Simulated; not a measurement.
# CrCaF6, PBE +U: a self-consistent calculation at fixed positions

Program: an electronic-structure code (development build), plane waves with its own PAW datasets. The cell is strained, with displaced atoms. It was generated, and needn't be a real material.

## Input

Lengths are in Å, energies in eV and positions fractional. Keys for the starting density, mixing and convergence are left out.

```yaml
crystal:
  lattice:
    - [2.77782, 4.793001, 0.006155]
    - [-2.764555, 4.785342, 0.020259]
    - [-0.016892, -3.179298, 4.845981]
  atoms:
    - { symbol: Cr, position: [0.980047, 0.012957, 0.991462] }
    - { symbol: Ca, position: [0.520915, 0.488135, 0.509875] }
    - { symbol: F, position: [0.223833, 0.637324, 0.759482] }
    - { symbol: F, position: [0.943724, 0.231351, 0.783336] }
    - { symbol: F, position: [0.624552, 0.916799, 0.748885] }
    - { symbol: F, position: [0.767683, 0.371654, 0.211071] }
    - { symbol: F, position: [0.07631, 0.798698, 0.233334] }
    - { symbol: F, position: [0.38592, 0.050677, 0.220686] }
kpoints:
  mp_grid: { grid: [4, 4, 4], shift: [0.5, 0.0, 0.0] }
magnetization:
  spin_polarized: true
scf:
  occupations: { method: cold, width: 0.0459 }
hamiltonian:
  pseudopotentials: { kind: paw }
  xc: pbe
  hubbard:
    projectors: all-electron-ortho-atomic
    sites: [{ species: Cr, l: d, u_eff: 5.9 }]
basis:
  ecutwfc: 420
```

## Result

- Free energy: -10046.9048 eV per cell, -1255.8631 eV per atom (its zero depends on the PAW datasets)
- Energy extrapolated to zero smearing: -10046.9048 eV per cell
- Valence electrons: 66
- k-points at the start of the run: 32
- Spin: collinear
- Total spin moment of the cell: about 2.0 μB

Electrons near each atom are the smooth valence density's integral over a sphere (radii in Å: Cr 1.40, Ca 1.40, F 0.96). The spheres may overlap, only waves up to 11 Å⁻¹ are summed, and the values aren't ionic charges. The spin moments are the program's own, from other spheres that don't overlap.

| Atom | Electrons | Spin moment, μB |
|---|---|---|
| Cr 1 | 13.48 | 2.14 |
| Ca 2 | 8.37 | 0.00 |
| F 3 | 6.65 | -0.10 |
| F 4 | 6.67 | -0.08 |
| F 5 | 6.66 | -0.09 |
| F 6 | 6.67 | -0.08 |
| F 7 | 6.64 | -0.12 |
| F 8 | 6.63 | -0.13 |

Eigenvalues of the Hubbard occupation matrices (spin up; spin down):

- Cr 1 3d: 0.34 0.35 0.56 0.97 0.97; 0.07 0.08 0.09 0.21 0.22

Long-wave Fourier components of the smooth valence density, as its integral over the cell times exp(-iG·r), in electrons:

| h k l | d, Å | Re | Im |
|---|---|---|---|
| 0 0 1 | 4.855 | 8.95 | 1.26 |
| 0 1 0 | 4.561 | 9.45 | -0.24 |
| 1 0 0 | 4.559 | 7.80 | 1.90 |
| 1 1 -1 | 4.542 | 8.71 | -0.34 |
| 1 0 -1 | 4.012 | 19.5 | 0.01 |
| 1 1 0 | 4.012 | 20.6 | -1.89 |
| 0 1 -1 | 3.989 | 19.2 | -0.87 |
| 0 1 1 | 2.909 | 12.6 | -3.05 |
| 1 0 1 | 2.899 | 14.0 | 1.64 |
| 1 1 -2 | 2.891 | 12.1 | -0.24 |
| 1 -1 0 | 2.771 | -1.24 | 0.70 |
| 2 1 -1 | 2.770 | -2.82 | 1.72 |
| 1 2 -1 | 2.763 | 1.35 | 1.51 |
| 1 1 1 | 2.495 | 1.40 | -1.69 |

This state isn't known to be the ground state.
